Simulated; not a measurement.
# K2Sc2S4, a composed functional: a self-consistent calculation at fixed positions

Program: an electronic-structure code (development build), plane waves with its own PAW datasets. The cell is a known structure type with other elements put in, at an estimated volume, with no exact symmetry. It was generated, and needn't be a real material.

## Input

Lengths are in Å, energies in eV and positions fractional. Keys for the starting density, mixing and convergence are left out.

```yaml
crystal:
  lattice:
    - [5.66913738, 3.46029707, 0.04735027]
    - [-1.95472394, 3.572899, 0.05329459]
    - [0.02685862, -2.24950561, 7.42111748]
  atoms:
    - { symbol: K, position: [0.001974, 0.017255, 0.982785] }
    - { symbol: K, position: [0.500288, 0.51133, 0.989827] }
    - { symbol: Sc, position: [0.239991, 0.774965, 0.51561] }
    - { symbol: Sc, position: [0.749864, 0.242425, 0.503445] }
    - { symbol: S, position: [0.112766, 0.367495, 0.707523] }
    - { symbol: S, position: [0.632957, 0.846488, 0.686721] }
    - { symbol: S, position: [0.380643, 0.139052, 0.313671] }
    - { symbol: S, position: [0.880004, 0.600279, 0.303059] }
kpoints:
  mp_grid: { grid: [3, 5, 3], shift: [0.0, 0.0, 0.0] }
magnetization:
  spin_polarized: false
scf:
  occupations: { method: fermi_dirac }
  lower_state_search: "off"
hamiltonian:
  pseudopotentials: { kind: paw }
  xc: { exchange: { rpbe: 0.23, pbe: 0.77 }, correlation: pbe }
basis:
  ecutwfc: 420
```

## Result

- Free energy: -10976.0747 eV per cell, -1372.0093 eV per atom (its zero depends on the PAW datasets)
- Energy extrapolated to zero smearing: -10976.0746 eV per cell
- Valence electrons: 64
- k-points at the start of the run: 23
- Spin: not polarised

Electrons near each atom are the smooth valence density's integral over a sphere (radii in Å: K 1.40, Sc 1.40, S 1.32). The spheres may overlap, only waves up to 11 Å⁻¹ are summed, and the values aren't ionic charges.

| Atom | Electrons |
|---|---|
| K 1 | 7.87 |
| K 2 | 7.84 |
| Sc 3 | 9.31 |
| Sc 4 | 9.39 |
| S 5 | 5.36 |
| S 6 | 5.36 |
| S 7 | 5.30 |
| S 8 | 5.31 |

Long-wave Fourier components of the smooth valence density, as its integral over the cell times exp(-iG·r), in electrons:

| h k l | d, Å | Re | Im |
|---|---|---|---|
| 0 0 1 | 7.453 | -11.0 | 2.57 |
| 1 0 0 | 6.575 | 1.03 | 0.44 |
| 1 0 -1 | 5.295 | -0.51 | -1.33 |
| 1 0 1 | 4.632 | 0.42 | 0.32 |
| 0 1 0 | 3.950 | 0.47 | -0.71 |
| 0 1 -1 | 3.898 | -0.43 | -0.75 |
| 0 0 2 | 3.727 | 14.9 | 0.74 |
| 1 1 -1 | 3.483 | 1.12 | -2.24 |
| 1 0 -2 | 3.446 | -0.31 | -0.45 |
| 1 1 0 | 3.406 | 11.8 | -2.24 |
| 1 -1 0 | 3.366 | -2.11 | -0.24 |
| 2 0 0 | 3.287 | -1.76 | -1.00 |
| 1 -1 1 | 3.236 | 12.4 | 3.35 |
| 0 1 1 | 3.188 | -2.45 | 0.36 |

This state isn't known to be the ground state.
